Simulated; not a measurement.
# Ce2Cr2Ge6, PBE: a self-consistent calculation at fixed positions

Program: an electronic-structure code (development build), plane waves with its own PAW datasets. The cell is disordered. It was generated, and needn't be a real material.

## Input

Lengths are in Å, energies in eV and positions fractional. Keys for the starting density, mixing and convergence are left out.

```yaml
crystal:
  lattice:
    - [6.32909, -1.400124, -0.996012]
    - [-0.052106, 5.118849, -0.701883]
    - [1.231751, 1.024481, 5.850157]
  atoms:
    - { symbol: Ce, position: [0.853829, 0.882571, 0.771235] }
    - { symbol: Ce, position: [0.793499, 0.559769, 0.281539] }
    - { symbol: Cr, position: [0.560162, 0.00759, 0.173882] }
    - { symbol: Cr, position: [0.086124, 0.444144, 0.646529] }
    - { symbol: Ge, position: [0.399536, 0.236082, 0.517294] }
    - { symbol: Ge, position: [0.083671, 0.08977, 0.306999] }
    - { symbol: Ge, position: [0.636026, 0.323562, 0.826872] }
    - { symbol: Ge, position: [0.289652, 0.870318, 0.880034] }
    - { symbol: Ge, position: [0.368109, 0.444109, 0.063638] }
    - { symbol: Ge, position: [0.438325, 0.717762, 0.518702] }
kpoints:
  mp_grid: { grid: [3, 4, 3], shift: [0.5, 0.5, 0.0] }
magnetization:
  spin_polarized: false
scf:
  occupations: { method: fermi_dirac }
  lower_state_search: "off"
hamiltonian:
  pseudopotentials: { kind: paw }
  xc: pbe
basis:
  ecutwfc: 420
```

## Result

- Free energy: -45673.7635 eV per cell, -4567.3764 eV per atom (its zero depends on the PAW datasets)
- Energy extrapolated to zero smearing: -45673.4622 eV per cell
- Valence electrons: 136
- k-points at the start of the run: 18
- Spin: not polarised

Electrons near each atom are the smooth valence density's integral over a sphere (radii in Å: Ce 1.40, Cr 1.40, Ge 1.40). The spheres may overlap, only waves up to 11 Å⁻¹ are summed, and the values aren't ionic charges.

| Atom | Electrons |
|---|---|
| Ce 1 | 9.44 |
| Ce 2 | 9.47 |
| Cr 3 | 13.32 |
| Cr 4 | 13.19 |
| Ge 5 | 13.24 |
| Ge 6 | 12.89 |
| Ge 7 | 13.17 |
| Ge 8 | 13.00 |
| Ge 9 | 12.94 |
| Ge 10 | 13.18 |

Long-wave Fourier components of the smooth valence density, as its integral over the cell times exp(-iG·r), in electrons:

| h k l | d, Å | Re | Im |
|---|---|---|---|
| 1 0 0 | 6.423 | -23.7 | -15.8 |
| 0 0 1 | 6.061 | -5.24 | 4.84 |
| 0 1 0 | 5.058 | -0.47 | -8.82 |
| 1 0 1 | 4.455 | -5.03 | 8.76 |
| 1 -1 0 | 4.431 | 1.18 | -2.47 |
| 1 0 -1 | 4.363 | -9.12 | 3.54 |
| 0 1 1 | 3.958 | 1.52 | -8.87 |
| 0 1 -1 | 3.813 | 7.97 | 13.2 |
| 1 1 0 | 3.635 | 0.03 | 0.73 |
| 1 -1 -1 | 3.609 | -11.1 | 7.13 |
| 1 -1 1 | 3.545 | -3.08 | -21.7 |
| 2 0 0 | 3.212 | 10.1 | 4.69 |
| 1 1 1 | 3.172 | 5.78 | 18.6 |
| 1 1 -1 | 3.065 | 20.5 | 0.41 |

This state isn't known to be the ground state.
